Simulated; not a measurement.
# Li2Br8H2, r2SCAN: a self-consistent calculation at fixed positions

Program: an electronic-structure code (development build), plane waves with its own PAW datasets. The cell is a known structure type with other elements put in, then strained and with its atoms displaced. It was generated, and needn't be a real material.

## Input

Lengths are in Å, energies in eV and positions fractional. Keys for the starting density, mixing and convergence are left out.

```yaml
crystal:
  lattice:
    - [0.088381, 6.437648, -0.030089]
    - [6.294785, 0.088381, -0.102669]
    - [3.296134, 3.293655, -6.646805]
  atoms:
    - { symbol: Li, position: [0.372941, 0.120807, 0.754727] }
    - { symbol: Li, position: [0.616373, 0.877068, 0.236519] }
    - { symbol: Br, position: [0.852468, 0.67242, 0.085543] }
    - { symbol: Br, position: [0.172978, 0.044481, 0.591609] }
    - { symbol: Br, position: [0.530892, 0.230114, 0.100155] }
    - { symbol: Br, position: [0.741247, 0.384365, 0.58843] }
    - { symbol: Br, position: [0.131085, 0.326046, 0.918497] }
    - { symbol: Br, position: [0.818596, 0.954574, 0.406235] }
    - { symbol: Br, position: [0.449251, 0.761519, 0.923022] }
    - { symbol: Br, position: [0.261612, 0.6111, 0.416817] }
    - { symbol: H, position: [0.882975, 0.614365, 0.753656] }
    - { symbol: H, position: [0.113655, 0.38415, 0.243404] }
kpoints:
  mp_grid: { grid: [3, 3, 3], shift: [0.5, 0.5, 0.0] }
magnetization:
  spin_polarized: false
scf:
  occupations: { method: fermi_dirac }
  lower_state_search: "off"
hamiltonian:
  pseudopotentials: { kind: paw }
  xc: r2scan
basis:
  ecutwfc: 500
```

## Result

- Free energy: -22782.4440 eV per cell, -1898.5370 eV per atom (its zero depends on the PAW datasets)
- Energy extrapolated to zero smearing: -22782.2363 eV per cell
- Valence electrons: 64
- k-points at the start of the run: 14
- Spin: not polarised

Electrons near each atom are the smooth valence density's integral over a sphere (radii in Å: Li 1.40, Br 1.40, H 0.66). The spheres may overlap, only waves up to 11 Å⁻¹ are summed, and the values aren't ionic charges.

| Atom | Electrons |
|---|---|
| Li 1 | 3.23 |
| Li 2 | 3.39 |
| Br 3 | 5.93 |
| Br 4 | 5.90 |
| Br 5 | 5.95 |
| Br 6 | 5.90 |
| Br 7 | 5.91 |
| Br 8 | 5.89 |
| Br 9 | 5.94 |
| Br 10 | 5.91 |
| H 11 | 0.32 |
| H 12 | 0.32 |

Long-wave Fourier components of the smooth valence density, as its integral over the cell times exp(-iG·r), in electrons:

| h k l | d, Å | Re | Im |
|---|---|---|---|
| 0 0 1 | 6.578 | 0.60 | -0.74 |
| 1 0 1 | 5.801 | 1.34 | 0.83 |
| 1 0 0 | 5.761 | -1.87 | -0.26 |
| 0 1 1 | 5.747 | 1.89 | 0.22 |
| 0 1 0 | 5.606 | 0.69 | -0.05 |
| 1 1 1 | 4.562 | 0.43 | -0.05 |
| 1 -1 0 | 4.438 | 0.60 | 0.32 |
| 1 1 2 | 3.801 | 1.48 | -0.28 |
| 1 -1 -1 | 3.708 | -4.18 | 0.40 |
| 1 1 0 | 3.698 | -4.78 | -0.44 |
| 0 1 2 | 3.653 | -10.3 | 0.68 |
| 1 -1 1 | 3.651 | 3.96 | 0.10 |
| 1 0 2 | 3.639 | 9.87 | 0.12 |
| 1 0 -1 | 3.609 | -10.3 | -1.01 |

This state isn't known to be the ground state.
